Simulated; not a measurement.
# Br6Y4Ge2, r2SCAN: a self-consistent calculation at fixed positions

Program: an electronic-structure code (development build), plane waves with its own PAW datasets. The cell is a known structure type with other elements put in, at an estimated volume. It was generated, and needn't be a real material.

## Input

Lengths are in Å, energies in eV and positions fractional. Keys for the starting density, mixing and convergence are left out.

```yaml
crystal:
  lattice:
    - [0.0, 4.062857, 0.0]
    - [8.032933, -2.031428, 0.0]
    - [-2.943349, 2.031428, -9.420852]
  atoms:
    - { symbol: Br, position: [0.7705, 0.657, 0.116] }
    - { symbol: Br, position: [0.2295, 0.343, 0.884] }
    - { symbol: Br, position: [0.9491, 0.6334, 0.7352] }
    - { symbol: Br, position: [0.0509, 0.3666, 0.2648] }
    - { symbol: Br, position: [0.6613, 0.8094, 0.4868] }
    - { symbol: Br, position: [0.3387, 0.1906, 0.5132] }
    - { symbol: "Y", position: [0.13593, 0.97989, 0.70803] }
    - { symbol: "Y", position: [0.86407, 0.02011, 0.29197] }
    - { symbol: Ge, position: [0.579, 0.9941, 0.8361] }
    - { symbol: Ge, position: [0.421, 0.0059, 0.1639] }
    - { symbol: "Y", position: [0.41182, 0.77386, 0.95022] }
    - { symbol: "Y", position: [0.58818, 0.22614, 0.04978] }
kpoints:
  mp_grid: { grid: [5, 3, 2], shift: [0.0, 0.5, 0.0] }
magnetization:
  spin_polarized: false
scf:
  occupations: { method: fermi_dirac }
  lower_state_search: "off"
hamiltonian:
  pseudopotentials: { kind: paw }
  xc: r2scan
basis:
  ecutwfc: 500
```

## Result

- Free energy: -40812.4633 eV per cell, -3401.0386 eV per atom (its zero depends on the PAW datasets)
- Energy extrapolated to zero smearing: -40812.3515 eV per cell
- Valence electrons: 114
- k-points at the start of the run: 16
- Spin: not polarised

Electrons near each atom are the smooth valence density's integral over a sphere (radii in Å: Br 1.40, Y 1.40, Ge 1.40). The spheres may overlap, only waves up to 11 Å⁻¹ are summed, and the values aren't ionic charges.

| Atom | Electrons |
|---|---|
| Br 1 | 6.17 |
| Br 2 | 6.17 |
| Br 3 | 6.15 |
| Br 4 | 6.15 |
| Br 5 | 6.14 |
| Br 6 | 6.14 |
| Y 7 | 9.17 |
| Y 8 | 9.17 |
| Ge 9 | 13.91 |
| Ge 10 | 13.91 |
| Y 11 | 9.19 |
| Y 12 | 9.19 |

Long-wave Fourier components of the smooth valence density, as its integral over the cell times exp(-iG·r), in electrons:

| h k l | d, Å | Re | Im |
|---|---|---|---|
| 0 0 1 | 9.421 | 23.1 | 0.00 |
| 0 1 0 | 7.667 | 37.5 | 0.00 |
| 0 1 -1 | 7.067 | 12.8 | 0.00 |
| 0 1 1 | 5.232 | -5.38 | 0.00 |
| 0 0 2 | 4.710 | -10.8 | 0.00 |
| 0 1 -2 | 4.685 | -12.3 | 0.00 |
| 0 2 -1 | 3.991 | 1.99 | 0.00 |
| 1 0 0 | 3.905 | -17.9 | 0.00 |
| 1 -1 1 | 3.905 | -17.9 | 0.00 |
| 0 2 0 | 3.834 | 12.4 | 0.00 |
| 1 0 1 | 3.787 | -12.6 | 0.00 |
| 1 -1 0 | 3.787 | -12.6 | 0.00 |
| 0 1 2 | 3.567 | -13.2 | 0.00 |
| 0 2 -2 | 3.534 | -23.8 | 0.00 |

This state isn't known to be the ground state.
